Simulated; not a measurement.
# Se4N4C4Ca2, PBE: a self-consistent calculation at fixed positions

Program: an electronic-structure code (development build), plane waves with its own PAW datasets. The cell is a slab in vacuum. It was generated, and needn't be a real material.

## Input

Lengths are in Å, energies in eV and positions fractional. Keys for the starting density, mixing and convergence are left out.

```yaml
crystal:
  lattice:
    - [5.98119, 0.0, 0.0]
    - [-0.035692, -8.167675, 0.0]
    - [0.0, 0.0, 16.175024]
  atoms:
    - { symbol: Se, position: [0.107526, 0.321087, 0.322178] }
    - { symbol: Se, position: [0.28709, 0.175243, 0.116303] }
    - { symbol: Se, position: [0.349159, 0.675284, 0.079466] }
    - { symbol: Se, position: [0.17919, 0.820213, 0.278851] }
    - { symbol: "N", position: [0.939782, 0.550307, 0.146843] }
    - { symbol: "N", position: [0.780917, 0.9508, 0.106367] }
    - { symbol: "N", position: [0.521937, 0.444392, 0.252725] }
    - { symbol: "N", position: [0.680314, 0.046648, 0.290902] }
    - { symbol: C, position: [0.11559, 0.600141, 0.115535] }
    - { symbol: C, position: [0.788679, 0.899785, 0.036322] }
    - { symbol: C, position: [0.352876, 0.389659, 0.281188] }
    - { symbol: C, position: [0.28553, 0.100101, 0.019979] }
    - { symbol: Ca, position: [0.785668, 0.245802, 0.169847] }
    - { symbol: Ca, position: [0.677785, 0.744471, 0.228953] }
kpoints:
  mp_grid: { grid: [3, 3, 1], shift: [0.0, 0.5, 0.0] }
magnetization:
  spin_polarized: false
scf:
  occupations: { method: fermi_dirac }
  lower_state_search: "off"
hamiltonian:
  pseudopotentials: { kind: paw }
  xc: pbe
basis:
  ecutwfc: 420
```

## Result

- Free energy: -28040.2143 eV per cell, -2002.8724 eV per atom (its zero depends on the PAW datasets)
- Energy extrapolated to zero smearing: -28039.9939 eV per cell
- Valence electrons: 120
- k-points at the start of the run: 5
- Spin: not polarised

Electrons near each atom are the smooth valence density's integral over a sphere (radii in Å: Se 1.40, N 1.02, C 1.06, Ca 1.40). The spheres may overlap, only waves up to 11 Å⁻¹ are summed, and the values aren't ionic charges.

| Atom | Electrons |
|---|---|
| Se 1 | 15.35 |
| Se 2 | 15.40 |
| Se 3 | 15.50 |
| Se 4 | 14.63 |
| N 5 | 5.19 |
| N 6 | 5.25 |
| N 7 | 5.27 |
| N 8 | 4.21 |
| C 9 | 4.76 |
| C 10 | 4.28 |
| C 11 | 4.76 |
| C 12 | 3.52 |
| Ca 13 | 8.31 |
| Ca 14 | 8.31 |

Long-wave Fourier components of the smooth valence density, as its integral over the cell times exp(-iG·r), in electrons:

| h k l | d, Å | Re | Im |
|---|---|---|---|
| 0 0 1 | 16.175 | 37.1 | -90.1 |
| 0 1 0 | 8.168 | 0.35 | 0.04 |
| 0 0 2 | 8.088 | -32.0 | -31.4 |
| 0 1 1 | 7.291 | 3.01 | 9.62 |
| 0 1 -1 | 7.291 | 6.49 | 3.99 |
| 1 0 0 | 5.981 | 3.23 | -26.1 |
| 0 1 2 | 5.747 | 11.1 | 0.93 |
| 0 1 -2 | 5.747 | -0.20 | 4.55 |
| 1 0 1 | 5.610 | -25.3 | -12.3 |
| 1 0 -1 | 5.610 | 7.26 | -1.82 |
| 0 0 3 | 5.392 | 5.75 | -3.62 |
| 1 -1 0 | 4.836 | 1.51 | 13.2 |
| 1 1 0 | 4.816 | -3.34 | 0.41 |
| 1 0 2 | 4.809 | -7.27 | 7.80 |

This state isn't known to be the ground state.
